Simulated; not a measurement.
# Ca2Cr2O8Cl, PBE: a self-consistent calculation at fixed positions

Program: an electronic-structure code (development build), plane waves with its own PAW datasets. The cell is a crystal's, with a point defect. It was generated, and needn't be a real material.

## Input

Lengths are in Å, energies in eV and positions fractional. Keys for the starting density, mixing and convergence are left out.

```yaml
crystal:
  lattice:
    - [-3.862074, 3.772448, 3.32958]
    - [3.818857, -3.741396, 3.244651]
    - [3.845928, 3.725251, -3.29407]
  atoms:
    - { symbol: Ca, position: [0.994404, 0.991997, 0.993995] }
    - { symbol: Ca, position: [0.754149, 0.251819, 0.505233] }
    - { symbol: Cr, position: [0.499057, 0.473144, 0.98653] }
    - { symbol: Cr, position: [0.263075, 0.756265, 0.483848] }
    - { symbol: O, position: [0.533541, 0.324944, 0.192109] }
    - { symbol: O, position: [0.108917, 0.412944, 0.305432] }
    - { symbol: O, position: [0.162094, 0.35711, 0.847736] }
    - { symbol: O, position: [0.104984, 0.767188, 0.663557] }
    - { symbol: O, position: [0.222624, 0.910327, 0.301028] }
    - { symbol: O, position: [0.620745, 0.414124, 0.814831] }
    - { symbol: O, position: [0.611815, 0.889661, 0.68355] }
    - { symbol: O, position: [0.63501, 0.851097, 0.165425] }
    - { symbol: Cl, position: [0.818715, 0.375437, 0.987754] }
kpoints:
  mp_grid: { grid: [4, 4, 4], shift: [0.5, 0.0, 0.5] }
magnetization:
  spin_polarized: false
scf:
  occupations: { method: fermi_dirac }
  lower_state_search: "off"
hamiltonian:
  pseudopotentials: { kind: paw }
  xc: pbe
total_charge: -1
basis:
  ecutwfc: 420
```

## Result

- Free energy: -16002.0564 eV per cell, -1230.9274 eV per atom (its zero depends on the PAW datasets)
- Energy extrapolated to zero smearing: -16001.8749 eV per cell
- Valence electrons: 104
- k-points at the start of the run: 32
- Spin: not polarised

Electrons near each atom are the smooth valence density's integral over a sphere (radii in Å: Ca 1.40, Cr 1.40, O 0.95, Cl 1.28). The spheres may overlap, only waves up to 11 Å⁻¹ are summed, and the values aren't ionic charges.

| Atom | Electrons |
|---|---|
| Ca 1 | 8.46 |
| Ca 2 | 8.45 |
| Cr 3 | 15.83 |
| Cr 4 | 15.50 |
| O 5 | 5.64 |
| O 6 | 5.66 |
| O 7 | 5.65 |
| O 8 | 5.64 |
| O 9 | 5.68 |
| O 10 | 6.14 |
| O 11 | 5.62 |
| O 12 | 5.53 |
| Cl 13 | 7.06 |

Long-wave Fourier components of the smooth valence density, as its integral over the cell times exp(-iG·r), in electrons:

| h k l | d, Å | Re | Im |
|---|---|---|---|
| 1 -1 0 | 5.371 | -7.19 | -2.32 |
| 0 0 1 | 5.348 | 6.94 | -0.45 |
| 1 0 -1 | 5.022 | -1.57 | 11.8 |
| 1 0 0 | 4.966 | -7.32 | -3.35 |
| 0 1 0 | 4.958 | -9.62 | 0.28 |
| 0 1 -1 | 4.920 | -12.2 | -12.3 |
| 1 -1 -1 | 3.832 | 35.7 | -4.54 |
| 1 -1 1 | 3.749 | 34.4 | 0.26 |
| 1 1 -1 | 3.287 | 1.90 | -1.64 |
| 2 -1 -1 | 3.053 | -8.51 | -7.58 |
| 1 0 -2 | 3.034 | -10.2 | -4.70 |
| 2 -1 0 | 3.018 | -9.98 | 8.46 |
| 0 1 1 | 3.016 | -10.7 | -16.5 |
| 1 -2 0 | 3.013 | -1.96 | 11.4 |

This state isn't known to be the ground state.
